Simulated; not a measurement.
# Ba2CaMoO6, PBE: a self-consistent calculation at fixed positions

Program: an electronic-structure code (development build), plane waves with its own PAW datasets. The cell matches entry 1563078 of the Crystallography Open Database, at 0.986 times its volume per atom.

## Input

Lengths are in Å, energies in eV and positions fractional. Keys for the starting density, mixing and convergence are left out.

```yaml
crystal:
  lattice:
    - [0.0, 4.170328, 4.170328]
    - [4.170328, 0.0, 4.170328]
    - [4.170328, 4.170328, 0.0]
  atoms:
    - { symbol: Ba, position: [0.25, 0.25, 0.25] }
    - { symbol: Ba, position: [0.75, 0.75, 0.75] }
    - { symbol: Ca, position: [0.0, 0.0, 0.0] }
    - { symbol: Mo, position: [0.5, 0.5, 0.5] }
    - { symbol: O, position: [0.72814, 0.27186, 0.27186] }
    - { symbol: O, position: [0.27186, 0.72814, 0.27186] }
    - { symbol: O, position: [0.27186, 0.72814, 0.72814] }
    - { symbol: O, position: [0.72814, 0.27186, 0.72814] }
    - { symbol: O, position: [0.27186, 0.27186, 0.72814] }
    - { symbol: O, position: [0.72814, 0.72814, 0.27186] }
kpoints:
  mp_grid: { grid: [4, 4, 4], shift: [0.0, 0.0, 0.0] }
magnetization:
  spin_polarized: false
scf:
  occupations: { method: fermi_dirac }
  lower_state_search: "off"
hamiltonian:
  pseudopotentials: { kind: paw }
  xc: pbe
basis:
  ecutwfc: 420
```

## Result

- Free energy: -22088.5532 eV per cell, -2208.8553 eV per atom (its zero depends on the PAW datasets)
- Energy extrapolated to zero smearing: -22088.5532 eV per cell
- Valence electrons: 80
- k-points at the start of the run: 8
- Spin: not polarised

Electrons near each atom are the smooth valence density's integral over a sphere (radii in Å: Ba 1.40, Ca 1.40, Mo 1.40, O 0.95). The spheres may overlap, only waves up to 11 Å⁻¹ are summed, and the values aren't ionic charges.

| Atom | Electrons |
|---|---|
| Ba 1 | 7.37 |
| Ba 2 | 7.37 |
| Ca 3 | 8.85 |
| Mo 4 | 13.96 |
| O 5 | 5.73 |
| O 6 | 5.73 |
| O 7 | 5.73 |
| O 8 | 5.73 |
| O 9 | 5.73 |
| O 10 | 5.73 |

Long-wave Fourier components of the smooth valence density, as its integral over the cell times exp(-iG·r), in electrons:

| h k l | d, Å | Re | Im |
|---|---|---|---|
| 0 0 1 | 4.816 | -7.38 | 0.00 |
| 0 1 0 | 4.816 | -7.38 | 0.00 |
| 1 0 0 | 4.816 | -7.38 | 0.00 |
| 1 1 1 | 4.816 | -7.38 | 0.00 |
| 0 1 1 | 4.170 | 16.9 | 0.00 |
| 1 0 1 | 4.170 | 16.9 | 0.00 |
| 1 1 0 | 4.170 | 16.9 | 0.00 |
| 0 1 -1 | 2.949 | 11.3 | 0.00 |
| 1 0 -1 | 2.949 | 11.3 | 0.00 |
| 1 1 2 | 2.949 | 11.3 | 0.00 |
| 1 2 1 | 2.949 | 11.3 | 0.00 |
| 1 -1 0 | 2.949 | 11.3 | 0.00 |
| 2 1 1 | 2.949 | 11.3 | 0.00 |
| 0 1 2 | 2.515 | -0.26 | 0.00 |

This state isn't known to be the ground state.
